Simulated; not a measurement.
# HfSi2, HSE06 with spin-orbit coupling: a self-consistent calculation at fixed positions

Program: an electronic-structure code (development build), plane waves with its own PAW datasets. The cell is a known structure type with other elements put in, at an estimated volume. It was generated, and needn't be a real material.

## Input

Lengths are in Å, energies in eV and positions fractional. Keys for the starting density, mixing and convergence are left out.

```yaml
crystal:
  lattice:
    - [3.600746, 0.0, 0.0]
    - [-1.800373, 3.118338, 0.0]
    - [0.0, 0.0, 3.990636]
  atoms:
    - { symbol: Hf, position: [0.0, 0.0, 0.0] }
    - { symbol: Si, position: [0.3333, 0.6667, 0.5] }
    - { symbol: Si, position: [0.6666, 0.3333, 0.5] }
kpoints:
  mp_grid: { grid: [4, 4, 3], shift: [0, 0, 0] }
magnetization:
  noncollinear: true
  spin_orbit: true
scf:
  occupations: { method: methfessel_paxton, width: 0.1525 }
hamiltonian:
  pseudopotentials: { kind: paw_fr }
  xc: hse06
basis:
  ecutwfc: 420
```

## Result

The hybrid ran on the mesh above. Its free energy and density were then corrected to a 6×6×5 mesh, by adding the change that a PBE run showed between the two meshes.

- Free energy: -16995.0981 eV per cell, -5665.0327 eV per atom (its zero depends on the PAW datasets)
- Valence electrons: 34
- k-points at the start of the run: 14
- Spin: spinor wavefunctions, with every site's spin moment under 0.01 μB

Electrons near each atom are the smooth valence density's integral over a sphere (radii in Å: Hf 1.40, Si 1.40). The spheres may overlap, only waves up to 11 Å⁻¹ are summed, and the values aren't ionic charges.

| Atom | Electrons |
|---|---|
| Hf 1 | 24.00 |
| Si 2 | 4.47 |
| Si 3 | 4.47 |

Long-wave Fourier components of the smooth valence density, as its integral over the cell times exp(-iG·r), in electrons:

| h k l | d, Å | Re | Im |
|---|---|---|---|
| 0 0 1 | 3.991 | 16.2 | 0.00 |
| 0 1 0 | 3.118 | 16.5 | 0.00 |
| 1 0 0 | 3.118 | 16.5 | 0.00 |
| 1 -1 0 | 3.118 | 16.5 | 0.00 |
| 0 1 1 | 2.457 | 15.4 | 0.00 |
| 0 1 -1 | 2.457 | 15.4 | 0.00 |
| 1 0 1 | 2.457 | 15.4 | 0.00 |
| 1 0 -1 | 2.457 | 15.4 | 0.00 |
| 1 -1 1 | 2.457 | 15.4 | 0.00 |
| 1 -1 -1 | 2.457 | 15.4 | 0.00 |
| 0 0 2 | 1.995 | 12.2 | 0.00 |
| 1 1 0 | 1.800 | 10.3 | 0.00 |
| 1 -2 0 | 1.800 | 10.3 | 0.00 |
| 2 -1 0 | 1.800 | 10.3 | 0.00 |

This state isn't known to be the ground state.
